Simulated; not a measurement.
# B2Na6, PBEsol: a self-consistent calculation at fixed positions

Program: an electronic-structure code (development build), plane waves with its own PAW datasets. The cell is a known structure type with other elements put in, at an estimated volume. It was generated, and needn't be a real material.

## Input

Lengths are in Å, energies in eV and positions fractional. Keys for the starting density, mixing and convergence are left out.

```yaml
crystal:
  lattice:
    - [4.880308, 0.0, 0.0]
    - [-2.440154, 4.226474, 0.0]
    - [0.0, 0.0, 8.648931]
  atoms:
    - { symbol: B, position: [0.3333, 0.6667, 0.25] }
    - { symbol: B, position: [0.6666, 0.3333, 0.75] }
    - { symbol: Na, position: [0.0, 0.0, 0.25] }
    - { symbol: Na, position: [0.0, 0.0, 0.75] }
    - { symbol: Na, position: [0.3333, 0.6667, 0.583] }
    - { symbol: Na, position: [0.6666, 0.3333, 0.083] }
    - { symbol: Na, position: [0.3333, 0.6667, 0.917] }
    - { symbol: Na, position: [0.6667, 0.3334, 0.417] }
kpoints:
  mp_grid: { grid: [4, 4, 2], shift: [0.0, 0.0, 0.0] }
magnetization:
  spin_polarized: false
scf:
  occupations: { method: gaussian, width: 0.0334 }
  lower_state_search: "off"
hamiltonian:
  pseudopotentials: { kind: paw }
  xc: pbesol
basis:
  ecutwfc: 420
```

## Result

- Free energy: -9154.1023 eV per cell, -1144.2628 eV per atom (its zero depends on the PAW datasets)
- Energy extrapolated to zero smearing: -9154.0998 eV per cell
- Valence electrons: 60
- k-points at the start of the run: 20
- Spin: not polarised

Electrons near each atom are the smooth valence density's integral over a sphere (radii in Å: B 1.15, Na 1.40). The spheres may overlap, only waves up to 11 Å⁻¹ are summed, and the values aren't ionic charges.

| Atom | Electrons |
|---|---|
| B 1 | 2.13 |
| B 2 | 2.13 |
| Na 3 | 8.34 |
| Na 4 | 8.34 |
| Na 5 | 8.30 |
| Na 6 | 8.30 |
| Na 7 | 8.30 |
| Na 8 | 8.30 |

Long-wave Fourier components of the smooth valence density, as its integral over the cell times exp(-iG·r), in electrons:

| h k l | d, Å | Re | Im |
|---|---|---|---|
| 0 0 2 | 4.324 | -4.21 | 0.00 |
| 0 1 0 | 4.226 | -2.09 | 0.00 |
| 1 0 0 | 4.226 | -2.09 | 0.00 |
| 1 -1 0 | 4.226 | -2.09 | -0.01 |
| 0 1 1 | 3.797 | -9.27 | 0.00 |
| 0 1 -1 | 3.797 | 9.28 | 0.00 |
| 1 0 1 | 3.797 | 9.27 | 0.00 |
| 1 0 -1 | 3.797 | -9.28 | 0.00 |
| 1 -1 1 | 3.797 | -9.28 | 0.00 |
| 1 -1 -1 | 3.797 | 9.28 | 0.00 |
| 0 1 2 | 3.023 | -18.8 | 0.00 |
| 0 1 -2 | 3.023 | -18.8 | 0.00 |
| 1 0 2 | 3.023 | -18.8 | 0.00 |
| 1 0 -2 | 3.023 | -18.8 | 0.00 |

This state isn't known to be the ground state.
